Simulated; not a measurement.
# MnBi2Te4, PBE with spin-orbit coupling: a self-consistent calculation at fixed positions

Program: an electronic-structure code (development build), plane waves with its own PAW datasets. The cell is strained, with displaced atoms. It was generated, and needn't be a real material.

## Input

Lengths are in Å, energies in eV and positions fractional. Keys for the starting density, mixing and convergence are left out.

```yaml
crystal:
  lattice:
    - [2.146198, 3.644916, -0.007302]
    - [-2.097795, 3.616971, 0.046047]
    - [-0.184009, -2.35024, 13.401475]
  atoms:
    - { symbol: Mn, position: [0.947802, 0.063965, 0.019053], spin: 4.5, spin_axis: [-0.01352, -0.17272, 0.98488] }
    - { symbol: Bi, position: [0.414678, 0.444412, 0.265704] }
    - { symbol: Bi, position: [0.510618, 0.558579, 0.715669] }
    - { symbol: Te, position: [0.147814, 0.173099, 0.393394] }
    - { symbol: Te, position: [0.935417, 0.889798, 0.594365] }
    - { symbol: Te, position: [0.335726, 0.250695, 0.872479] }
    - { symbol: Te, position: [0.823053, 0.639254, 0.114729] }
kpoints:
  mp_grid: { grid: [5, 5, 2], shift: [0.5, 0.5, 0.0] }
magnetization:
  noncollinear: true
  spin_orbit: true
scf:
  occupations: { method: fermi_dirac, width: 0.0522 }
hamiltonian:
  pseudopotentials: { kind: paw_fr }
  xc: pbe
basis:
  ecutwfc: 420
```

## Result

- Free energy: -56705.3713 eV per cell, -8100.7673 eV per atom (its zero depends on the PAW datasets)
- Energy extrapolated to zero smearing: -56705.3676 eV per cell
- Valence electrons: 109
- k-points at the start of the run: 50
- Spin: spinor wavefunctions
- Total spin moment of the cell: about (-4.6, -1.7, 0.5) μB

Electrons near each atom are the smooth valence density's integral over a sphere (radii in Å: Mn 1.40, Bi 1.40, Te 1.40). The spheres may overlap, only waves up to 11 Å⁻¹ are summed, and the values aren't ionic charges. The spin moments are the program's own, under a smooth weight round each atom that overlaps its neighbours', so an atom can show some of a neighbour's spin and they needn't add up to the total.

| Atom | Electrons | Spin moment (x, y, z), μB |
|---|---|---|
| Mn 1 | 14.10 | -3.55, -1.36, 0.34 |
| Bi 2 | 12.89 | -0.03, -0.01, 0.00 |
| Bi 3 | 12.94 | -0.03, -0.01, 0.00 |
| Te 4 | 14.10 | -0.04, -0.01, 0.00 |
| Te 5 | 14.22 | -0.03, -0.01, 0.01 |
| Te 6 | 14.11 | -0.04, -0.01, 0.00 |
| Te 7 | 14.34 | -0.07, -0.03, 0.01 |

Long-wave Fourier components of the smooth valence density, as its integral over the cell times exp(-iG·r), in electrons:

| h k l | d, Å | Re | Im |
|---|---|---|---|
| 0 0 1 | 13.411 | 7.47 | -2.05 |
| 0 0 2 | 6.705 | -1.07 | -5.29 |
| 0 0 3 | 4.470 | 13.0 | -3.62 |
| 1 0 0 | 3.664 | 9.11 | -4.40 |
| 0 1 0 | 3.636 | -0.77 | -9.51 |
| 1 0 -1 | 3.635 | -0.49 | 16.2 |
| 1 1 -1 | 3.612 | 0.24 | -5.95 |
| 1 1 0 | 3.580 | 6.11 | 5.30 |
| 0 1 -1 | 3.567 | 0.55 | -9.38 |
| 0 1 1 | 3.454 | -6.32 | 0.62 |
| 1 0 1 | 3.442 | 0.37 | 0.15 |
| 1 1 -2 | 3.403 | -9.23 | 9.24 |
| 1 0 -2 | 3.371 | -0.54 | 21.4 |
| 0 0 4 | 3.353 | -13.3 | -7.68 |

This state isn't known to be the ground state.
